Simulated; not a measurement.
# PHF3, a composed functional: a self-consistent calculation at fixed positions

Program: an electronic-structure code (development build), plane waves with its own PAW datasets. The system is an isolated atom, molecule or cluster in a periodic box.

## Input

Lengths are in Å, energies in eV and positions fractional. Keys for the starting density, mixing and convergence are left out.

```yaml
crystal:
  lattice:
    - [12.060249, 0.0, 0.0]
    - [0.0, 12.011196, 0.0]
    - [0.0, 0.0, 12.17649]
  atoms:
    - { symbol: P, position: [0.490873856, 0.498847664, 0.48544964] }
    - { symbol: H, position: [0.429697829, 0.413598225, 0.520387996] }
    - { symbol: F, position: [0.588083994, 0.455963343, 0.407983699] }
    - { symbol: F, position: [0.541706487, 0.557652295, 0.592016301] }
    - { symbol: F, position: [0.411916006, 0.586401775, 0.420213195] }
kpoints:
  mp_grid: { grid: [1, 1, 1], shift: [0.0, 0.0, 0.0] }
magnetization:
  spin_polarized: true
scf:
  occupations: { method: fermi_dirac, width: 0.0323 }
hamiltonian:
  pseudopotentials: { kind: paw }
  xc: { exchange: { rpw86: 0.13, pbe: 0.87 }, correlation: lyp }
basis:
  ecutwfc: 420
```

## Result

- Free energy: -3202.3580 eV per cell, -640.4716 eV per atom (its zero depends on the PAW datasets)
- Energy extrapolated to zero smearing: -3202.3580 eV per cell
- Valence electrons: 27
- k-points at the start of the run: 1
- Spin: collinear
- Total spin moment of the cell: about 1.0 μB

Electrons near each atom are the smooth valence density's integral over a sphere (radii in Å: P 1.39, H 0.66, F 0.96). The spheres may overlap, only waves up to 11 Å⁻¹ are summed, and the values aren't ionic charges. The spin moments are the program's own, from other spheres that don't overlap.

| Atom | Electrons | Spin moment, μB |
|---|---|---|
| P 1 | 7.86 | 0.06 |
| H 2 | 0.83 | 0.05 |
| F 3 | 6.77 | 0.10 |
| F 4 | 6.76 | 0.08 |
| F 5 | 6.74 | 0.12 |

Long-wave Fourier components of the smooth valence density, as its integral over the cell times exp(-iG·r), in electrons:

| h k l | d, Å | Re | Im |
|---|---|---|---|
| 0 0 1 | 12.177 | -23.1 | -3.69 |
| 1 0 0 | 12.060 | -23.8 | 1.19 |
| 0 1 0 | 12.011 | -24.4 | 3.74 |
| 1 0 1 | 8.569 | 19.7 | 1.92 |
| 1 0 -1 | 8.569 | 21.1 | -3.41 |
| 0 1 1 | 8.551 | 20.2 | 0.10 |
| 0 1 -1 | 8.551 | 21.4 | -6.38 |
| 1 1 0 | 8.511 | 23.5 | -4.89 |
| 1 -1 0 | 8.511 | 19.5 | 1.87 |
| 1 1 1 | 6.976 | -19.0 | -0.27 |
| 1 1 -1 | 6.976 | -21.2 | 8.01 |
| 1 -1 1 | 6.976 | -16.8 | -2.30 |
| 1 -1 -1 | 6.976 | -16.5 | -1.27 |
| 0 0 2 | 6.088 | 13.1 | 6.07 |

This state isn't known to be the ground state.
